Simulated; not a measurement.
# Ti2As2Se2P, PBE: a self-consistent calculation at fixed positions

Program: an electronic-structure code (development build), plane waves with its own PAW datasets. The cell is a crystal's, with a point defect. It was generated, and needn't be a real material.

## Input

Lengths are in Å, energies in eV and positions fractional. Keys for the starting density, mixing and convergence are left out.

```yaml
crystal:
  lattice:
    - [-0.175785, 5.2996, -0.078927]
    - [3.756396, -0.119655, 0.06814]
    - [1.66831, 2.68616, -6.587345]
  atoms:
    - { symbol: Ti, position: [0.170236, 0.63605, 0.741853] }
    - { symbol: Ti, position: [0.829639, 0.369784, 0.257666] }
    - { symbol: As, position: [0.227455, 0.951857, 0.017235] }
    - { symbol: As, position: [0.749617, 0.083095, 0.003512] }
    - { symbol: Se, position: [0.350696, 0.320079, 0.387691] }
    - { symbol: Se, position: [0.6522, 0.720442, 0.567704] }
    - { symbol: P, position: [0.589959, 0.132504, 0.752055] }
kpoints:
  mp_grid: { grid: [4, 5, 3], shift: [0.0, 0.5, 0.0] }
magnetization:
  spin_polarized: false
scf:
  occupations: { method: fermi_dirac }
  lower_state_search: "off"
hamiltonian:
  pseudopotentials: { kind: paw }
  xc: pbe
basis:
  ecutwfc: 420
```

## Result

- Free energy: -26404.4368 eV per cell, -3772.0624 eV per atom (its zero depends on the PAW datasets)
- Energy extrapolated to zero smearing: -26404.3374 eV per cell
- Valence electrons: 91
- k-points at the start of the run: 31
- Spin: not polarised

Electrons near each atom are the smooth valence density's integral over a sphere (radii in Å: Ti 1.40, As 1.40, Se 1.40, P 1.39). The spheres may overlap, only waves up to 11 Å⁻¹ are summed, and the values aren't ionic charges.

| Atom | Electrons |
|---|---|
| Ti 1 | 10.85 |
| Ti 2 | 10.97 |
| As 3 | 14.42 |
| As 4 | 14.27 |
| Se 5 | 15.08 |
| Se 6 | 15.52 |
| P 7 | 5.27 |

Long-wave Fourier components of the smooth valence density, as its integral over the cell times exp(-iG·r), in electrons:

| h k l | d, Å | Re | Im |
|---|---|---|---|
| 0 0 1 | 6.577 | 1.77 | -1.28 |
| 1 0 1 | 4.956 | 17.0 | -2.48 |
| 1 0 0 | 4.861 | -7.75 | 1.96 |
| 0 1 0 | 3.639 | 3.52 | -2.96 |
| 0 1 1 | 3.572 | 4.52 | -1.85 |
| 1 0 2 | 3.423 | 3.61 | 1.78 |
| 1 0 -1 | 3.331 | 10.7 | -1.00 |
| 0 0 2 | 3.288 | 12.9 | 0.06 |
| 1 -1 0 | 3.155 | -2.23 | 0.47 |
| 1 1 1 | 2.970 | 13.1 | -0.90 |
| 0 1 -1 | 2.900 | 43.1 | -6.42 |
| 1 -1 1 | 2.898 | -29.6 | -7.73 |
| 0 1 2 | 2.801 | 41.7 | -1.00 |
| 1 -1 -1 | 2.795 | -15.2 | 0.41 |

This state isn't known to be the ground state.
